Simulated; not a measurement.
# CoBe, a composed functional: a self-consistent calculation at fixed positions

Program: an electronic-structure code (development build), plane waves with its own PAW datasets. The cell is a crystal's, with a point defect. It was generated, and needn't be a real material.

## Input

Lengths are in Å, energies in eV and positions fractional. Keys for the starting density, mixing and convergence are left out.

```yaml
crystal:
  lattice:
    - [2.662907, 0.004986, -0.008874]
    - [0.004986, 2.655335, -0.009503]
    - [-0.008874, -0.009503, 2.646479]
  atoms:
    - { symbol: Co, position: [0.987789, 0.999772, 0.000498], spin: 3.0 }
    - { symbol: Be, position: [0.442428, 0.50742, 0.484105] }
kpoints:
  mp_grid: { grid: [4, 4, 4], shift: [0, 0, 0] }
magnetization:
  spin_polarized: true
scf:
  occupations: { method: fermi_dirac }
hamiltonian:
  pseudopotentials: { kind: paw }
  xc:
    exchange: pbe
    correlation: pbe
    exx: { coeff: 0.134, omega: 0.11 }
basis:
  ecutwfc: 420
```

## Result

The hybrid ran on the mesh above. Its free energy and density were then corrected to a 7×7×7 mesh, by adding the change that a PBE run showed between the two meshes.

- Free energy: -5217.9928 eV per cell, -2608.9964 eV per atom (its zero depends on the PAW datasets)
- Valence electrons: 19
- k-points at the start of the run: 36
- Spin: collinear
- Total spin moment of the cell: about 0.2 μB

Electrons near each atom are the smooth valence density's integral over a sphere (radii in Å: Co 1.39, Be 1.31). The spheres may overlap, only waves up to 11 Å⁻¹ are summed, and the values aren't ionic charges. The spin moments are the program's own, from other spheres that don't overlap.

| Atom | Electrons | Spin moment, μB |
|---|---|---|
| Co 1 | 17.10 | 0.20 |
| Be 2 | 2.39 | -0.02 |

Long-wave Fourier components of the smooth valence density, as its integral over the cell times exp(-iG·r), in electrons:

| h k l | d, Å | Re | Im |
|---|---|---|---|
| 1 0 0 | 2.663 | 11.4 | 0.72 |
| 0 1 0 | 2.655 | 11.4 | 0.04 |
| 0 0 1 | 2.646 | 11.3 | -0.09 |
| 1 1 0 | 1.884 | 9.01 | 0.71 |
| 1 0 -1 | 1.883 | 9.01 | 0.73 |
| 0 1 -1 | 1.881 | 9.03 | 0.04 |
| 1 -1 0 | 1.877 | 8.97 | 0.68 |
| 1 0 1 | 1.871 | 8.94 | 0.67 |
| 0 1 1 | 1.868 | 8.95 | -0.01 |
| 1 1 -1 | 1.542 | 7.37 | 0.61 |
| 1 -1 1 | 1.531 | 7.32 | 0.56 |
| 1 -1 -1 | 1.531 | 7.31 | 0.59 |
| 1 1 1 | 1.528 | 7.30 | 0.57 |
| 2 0 0 | 1.331 | 5.88 | 0.88 |

This state isn't known to be the ground state.
